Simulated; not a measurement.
# RbIO3, a composed functional: a self-consistent calculation at fixed positions

Program: an electronic-structure code (development build), plane waves with its own PAW datasets. The cell is a slab in vacuum. It was generated, and needn't be a real material.

## Input

Lengths are in Å, energies in eV and positions fractional. Keys for the starting density, mixing and convergence are left out.

```yaml
crystal:
  lattice:
    - [4.513302, 0.0, 0.0]
    - [0.001757, 4.506609, 0.0]
    - [0.0, 0.0, 15.101661]
  atoms:
    - { symbol: Rb, position: [0.982482, 0.051201, 0.080647] }
    - { symbol: I, position: [0.461294, 0.486389, 0.2152] }
    - { symbol: O, position: [0.008123, 0.51973, 0.212161] }
    - { symbol: O, position: [0.533651, 0.985072, 0.213248] }
    - { symbol: O, position: [0.489538, 0.542848, 0.084794] }
kpoints:
  mp_grid: { grid: [4, 4, 1], shift: [0.5, 0.0, 0.0] }
magnetization:
  spin_polarized: false
scf:
  occupations: { method: gaussian, width: 0.0189 }
  lower_state_search: "off"
hamiltonian:
  pseudopotentials: { kind: paw }
  xc: { exchange: { pbe: 0.63, rpbe: 0.37 }, correlation: pbe }
basis:
  ecutwfc: 420
```

## Result

- Free energy: -12485.5907 eV per cell, -2497.1181 eV per atom (its zero depends on the PAW datasets)
- Energy extrapolated to zero smearing: -12485.5907 eV per cell
- Valence electrons: 44
- k-points at the start of the run: 8
- Spin: not polarised

Electrons near each atom are the smooth valence density's integral over a sphere (radii in Å: Rb 1.40, I 1.40, O 0.95). The spheres may overlap, only waves up to 11 Å⁻¹ are summed, and the values aren't ionic charges.

| Atom | Electrons |
|---|---|
| Rb 1 | 7.46 |
| I 2 | 14.93 |
| O 3 | 5.52 |
| O 4 | 5.48 |
| O 5 | 5.52 |

Long-wave Fourier components of the smooth valence density, as its integral over the cell times exp(-iG·r), in electrons:

| h k l | d, Å | Re | Im |
|---|---|---|---|
| 0 0 1 | 15.102 | 19.0 | -35.0 |
| 0 0 2 | 7.551 | -17.3 | -23.4 |
| 0 0 3 | 5.034 | -15.1 | 6.90 |
| 1 0 0 | 4.513 | -11.5 | -1.88 |
| 0 1 0 | 4.507 | -12.0 | -0.41 |
| 1 0 1 | 4.324 | -3.97 | 11.2 |
| 1 0 -1 | 4.324 | -0.07 | -11.7 |
| 0 1 1 | 4.318 | -2.37 | 11.4 |
| 0 1 -1 | 4.318 | -2.16 | -12.2 |
| 1 0 2 | 3.874 | 9.93 | 6.55 |
| 1 0 -2 | 3.874 | 11.2 | -2.60 |
| 0 1 2 | 3.870 | 10.6 | 4.58 |
| 0 1 -2 | 3.870 | 11.0 | -5.26 |
| 0 0 4 | 3.775 | 8.39 | 7.73 |

This state isn't known to be the ground state.
